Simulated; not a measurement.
# LaSb, RPBE: a self-consistent calculation at fixed positions

Program: an electronic-structure code (development build), plane waves with its own PAW datasets. The cell is a known structure type with other elements put in, at an estimated volume. It was generated, and needn't be a real material.

## Input

Lengths are in Å, energies in eV and positions fractional. Keys for the starting density, mixing and convergence are left out.

```yaml
crystal:
  lattice:
    - [3.844271, 0.0, 0.0]
    - [0.0, 3.844271, 0.0]
    - [0.0, 0.0, 3.844271]
  atoms:
    - { symbol: La, position: [0.5, 0.5, 0.5] }
    - { symbol: Sb, position: [0.0, 0.0, 0.0] }
kpoints:
  mp_grid: { grid: [5, 5, 5], shift: [0.0, 0.0, 0.0] }
magnetization:
  spin_polarized: false
scf:
  occupations: { method: fermi_dirac }
  lower_state_search: "off"
hamiltonian:
  pseudopotentials: { kind: paw }
  xc: rpbe
basis:
  ecutwfc: 420
```

## Result

- Free energy: -12754.8069 eV per cell, -6377.4035 eV per atom (its zero depends on the PAW datasets)
- Energy extrapolated to zero smearing: -12754.7802 eV per cell
- Valence electrons: 26
- k-points at the start of the run: 10
- Spin: not polarised

Electrons near each atom are the smooth valence density's integral over a sphere (radii in Å: La 1.40, Sb 1.40). The spheres may overlap, only waves up to 11 Å⁻¹ are summed, and the values aren't ionic charges.

| Atom | Electrons |
|---|---|
| La 1 | 8.26 |
| Sb 2 | 13.27 |

Long-wave Fourier components of the smooth valence density, as the integral over the cell of the density times exp(-iG·r), in electrons:

| h k l | d, Å | Re | Im |
|---|---|---|---|
| 0 0 1 | 3.844 | 5.04 | 0.00 |
| 0 1 0 | 3.844 | 5.04 | 0.00 |
| 1 0 0 | 3.844 | 5.04 | 0.00 |
| 0 1 1 | 2.718 | 11.5 | 0.00 |
| 0 1 -1 | 2.718 | 11.5 | 0.00 |
| 1 0 1 | 2.718 | 11.5 | 0.00 |
| 1 0 -1 | 2.718 | 11.5 | 0.00 |
| 1 1 0 | 2.718 | 11.5 | 0.00 |
| 1 -1 0 | 2.718 | 11.5 | 0.00 |
| 1 1 1 | 2.220 | 4.41 | 0.00 |
| 1 1 -1 | 2.220 | 4.41 | 0.00 |
| 1 -1 1 | 2.220 | 4.41 | 0.00 |
| 1 -1 -1 | 2.220 | 4.41 | 0.00 |
| 0 0 2 | 1.922 | 6.65 | 0.00 |

This state isn't known to be the ground state.
